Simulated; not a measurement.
# Cu2S3SeSnFe, a composed functional: a self-consistent calculation at fixed positions

Program: an electronic-structure code (development build), plane waves with its own PAW datasets. The cell is a crystal's, with a point defect. It was generated, and needn't be a real material.

## Input

Lengths are in Å, energies in eV and positions fractional. Keys for the starting density, mixing and convergence are left out.

```yaml
crystal:
  lattice:
    - [5.538656, 0.005255, 0.091976]
    - [0.005255, 5.397352, 0.009203]
    - [0.091976, 0.009203, 5.476036]
  atoms:
    - { symbol: Cu, position: [0.997097, 0.502339, 0.496115] }
    - { symbol: Cu, position: [0.500508, 0.006714, 0.499002] }
    - { symbol: S, position: [0.251758, 0.266616, 0.263468] }
    - { symbol: S, position: [0.247074, 0.731436, 0.745113] }
    - { symbol: Se, position: [0.7479, 0.754502, 0.252565] }
    - { symbol: S, position: [0.753514, 0.262879, 0.738774] }
    - { symbol: Sn, position: [0.015275, 0.997615, 0.9944] }
    - { symbol: Fe, position: [0.499044, 0.513459, 0.003591] }
kpoints:
  mp_grid: { grid: [3, 4, 4], shift: [0.0, 0.0, 0.0] }
magnetization:
  spin_polarized: false
scf:
  occupations: { method: fermi_dirac }
  lower_state_search: "off"
hamiltonian:
  pseudopotentials: { kind: paw }
  xc: { exchange: pbe, correlation: pbe }
total_charge: 1
basis:
  ecutwfc: 420
```

## Result

- Free energy: -31939.7631 eV per cell, -3992.4704 eV per atom (its zero depends on the PAW datasets)
- Energy extrapolated to zero smearing: -31939.6405 eV per cell
- Valence electrons: 101
- k-points at the start of the run: 26
- Spin: not polarised

Electrons near each atom are the smooth valence density's integral over a sphere (radii in Å: Cu 1.40, S 1.32, Se 1.40, Sn 1.40, Fe 1.40). The spheres may overlap, only waves up to 11 Å⁻¹ are summed, and the values aren't ionic charges.

| Atom | Electrons |
|---|---|
| Cu 1 | 18.70 |
| Cu 2 | 18.50 |
| S 3 | 5.33 |
| S 4 | 5.39 |
| Se 5 | 15.22 |
| S 6 | 5.30 |
| Sn 7 | 12.36 |
| Fe 8 | 15.45 |

Long-wave Fourier components of the smooth valence density, as its integral over the cell times exp(-iG·r), in electrons:

| h k l | d, Å | Re | Im |
|---|---|---|---|
| 1 0 0 | 5.536 | -2.89 | 8.57 |
| 0 0 1 | 5.474 | -10.1 | -9.79 |
| 0 1 0 | 5.397 | -3.78 | 10.2 |
| 1 0 1 | 3.959 | 5.74 | -0.69 |
| 1 1 0 | 3.868 | -18.4 | -0.40 |
| 1 -1 0 | 3.861 | -0.81 | -0.06 |
| 0 1 1 | 3.850 | 5.79 | 2.14 |
| 0 1 -1 | 3.837 | -11.9 | 1.68 |
| 1 0 -1 | 3.829 | -12.1 | -2.07 |
| 1 1 1 | 3.198 | 50.6 | 18.1 |
| 1 -1 1 | 3.187 | 50.5 | -18.2 |
| 1 -1 -1 | 3.124 | 48.6 | 20.1 |
| 1 1 -1 | 3.121 | 49.1 | -22.1 |
| 2 0 0 | 2.768 | 29.4 | -1.10 |

This state isn't known to be the ground state.
